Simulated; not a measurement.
# AlAu, BLYP: a self-consistent calculation at fixed positions

Program: an electronic-structure code (development build), plane waves with its own PAW datasets. The system is an isolated atom, molecule or cluster in a periodic box.

## Input

Lengths are in Å, energies in eV and positions fractional. Keys for the starting density, mixing and convergence are left out.

```yaml
crystal:
  lattice:
    - [13.208557, 0.0, 0.0]
    - [0.0, 11.844232, 0.0]
    - [0.0, 0.0, 12.049499]
  atoms:
    - { symbol: Al, position: [0.850829, 0.305819, 0.079503] }
    - { symbol: Au, position: [0.94396, 0.090584, 0.184331] }
kpoints:
  mp_grid: { grid: [1, 1, 1], shift: [0.0, 0.0, 0.0] }
magnetization:
  spin_polarized: false
scf:
  occupations: { method: methfessel_paxton, width: 0.0121 }
  lower_state_search: "off"
hamiltonian:
  pseudopotentials: { kind: paw }
  xc: blyp
basis:
  ecutwfc: 420
```

## Result

- Free energy: -13714.4185 eV per cell, -6857.2093 eV per atom (its zero depends on the PAW datasets)
- Energy extrapolated to zero smearing: -13714.4185 eV per cell
- Valence electrons: 22
- k-points at the start of the run: 1
- Spin: not polarised

Electrons near each atom are the smooth valence density's integral over a sphere (radii in Å: Al 1.40, Au 1.40). The spheres may overlap, only waves up to 11 Å⁻¹ are summed, and the values aren't ionic charges.

| Atom | Electrons |
|---|---|
| Al 1 | 1.48 |
| Au 2 | 17.64 |

Long-wave Fourier components of the smooth valence density, as its integral over the cell times exp(-iG·r), in electrons:

| h k l | d, Å | Re | Im |
|---|---|---|---|
| 1 0 0 | 13.209 | 19.1 | 8.45 |
| 0 0 1 | 12.050 | 9.60 | -18.2 |
| 0 1 0 | 11.844 | 14.9 | -12.3 |
| 1 0 1 | 8.902 | 14.6 | -12.1 |
| 1 0 -1 | 8.902 | 1.39 | 20.3 |
| 1 1 0 | 8.818 | 18.9 | -5.74 |
| 1 -1 0 | 8.818 | 8.91 | 15.1 |
| 0 1 1 | 8.447 | -4.45 | -19.2 |
| 0 1 -1 | 8.447 | 15.3 | 7.94 |
| 1 1 1 | 7.116 | 3.57 | -19.1 |
| 1 1 -1 | 7.116 | 12.1 | 13.2 |
| 1 -1 1 | 7.116 | 15.8 | -2.75 |
| 1 -1 -1 | 7.116 | -10.5 | 14.8 |
| 2 0 0 | 6.604 | 12.5 | 13.0 |

This state isn't known to be the ground state.
